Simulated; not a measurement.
# F6Na2Co, r2SCAN: a self-consistent calculation at fixed positions

Program: an electronic-structure code (development build), plane waves with its own PAW datasets. The cell is a known structure type with other elements put in, at an estimated volume. It was generated, and needn't be a real material.

## Input

Lengths are in Å, energies in eV and positions fractional. Keys for the starting density, mixing and convergence are left out.

```yaml
crystal:
  lattice:
    - [0.0, 3.809638, 3.809638]
    - [3.809638, 0.0, 3.809638]
    - [3.809638, 3.809638, 0.0]
  atoms:
    - { symbol: F, position: [0.805, 0.195, 0.195] }
    - { symbol: F, position: [0.195, 0.805, 0.195] }
    - { symbol: F, position: [0.195, 0.805, 0.805] }
    - { symbol: F, position: [0.805, 0.195, 0.805] }
    - { symbol: F, position: [0.195, 0.195, 0.805] }
    - { symbol: F, position: [0.805, 0.805, 0.195] }
    - { symbol: Na, position: [0.25, 0.25, 0.25] }
    - { symbol: Na, position: [0.75, 0.75, 0.75] }
    - { symbol: Co, position: [0.0, 0.0, 0.0] }
kpoints:
  mp_grid: { grid: [4, 4, 4], shift: [0.0, 0.0, 0.0] }
magnetization:
  spin_polarized: false
scf:
  occupations: { method: gaussian, width: 0.0176 }
  lower_state_search: "off"
hamiltonian:
  pseudopotentials: { kind: paw }
  xc: r2scan
basis:
  ecutwfc: 500
```

## Result

- Free energy: -12959.3338 eV per cell, -1439.9260 eV per atom (its zero depends on the PAW datasets)
- Energy extrapolated to zero smearing: -12959.3319 eV per cell
- Valence electrons: 77
- k-points at the start of the run: 8
- Spin: not polarised

Electrons near each atom are the smooth valence density's integral over a sphere (radii in Å: F 0.96, Na 1.40, Co 1.39). The spheres may overlap, only waves up to 11 Å⁻¹ are summed, and the values aren't ionic charges.

| Atom | Electrons |
|---|---|
| F 1 | 7.11 |
| F 2 | 7.11 |
| F 3 | 7.11 |
| F 4 | 7.11 |
| F 5 | 7.11 |
| F 6 | 7.11 |
| Na 7 | 8.14 |
| Na 8 | 8.14 |
| Co 9 | 28.16 |

Long-wave Fourier components of the smooth valence density, as its integral over the cell times exp(-iG·r), in electrons:

| h k l | d, Å | Re | Im |
|---|---|---|---|
| 0 0 1 | 4.399 | 27.0 | 0.00 |
| 0 1 0 | 4.399 | 27.0 | 0.00 |
| 1 0 0 | 4.399 | 27.0 | 0.00 |
| 1 1 1 | 4.399 | 27.0 | 0.00 |
| 0 1 1 | 3.810 | 14.1 | 0.00 |
| 1 0 1 | 3.810 | 14.1 | 0.00 |
| 1 1 0 | 3.810 | 14.1 | 0.00 |
| 0 1 -1 | 2.694 | 18.7 | 0.00 |
| 1 0 -1 | 2.694 | 18.7 | 0.00 |
| 1 1 2 | 2.694 | 18.7 | 0.00 |
| 1 2 1 | 2.694 | 18.7 | 0.00 |
| 1 -1 0 | 2.694 | 18.7 | 0.00 |
| 2 1 1 | 2.694 | 18.7 | 0.00 |
| 0 1 2 | 2.297 | 8.87 | 0.00 |

This state isn't known to be the ground state.
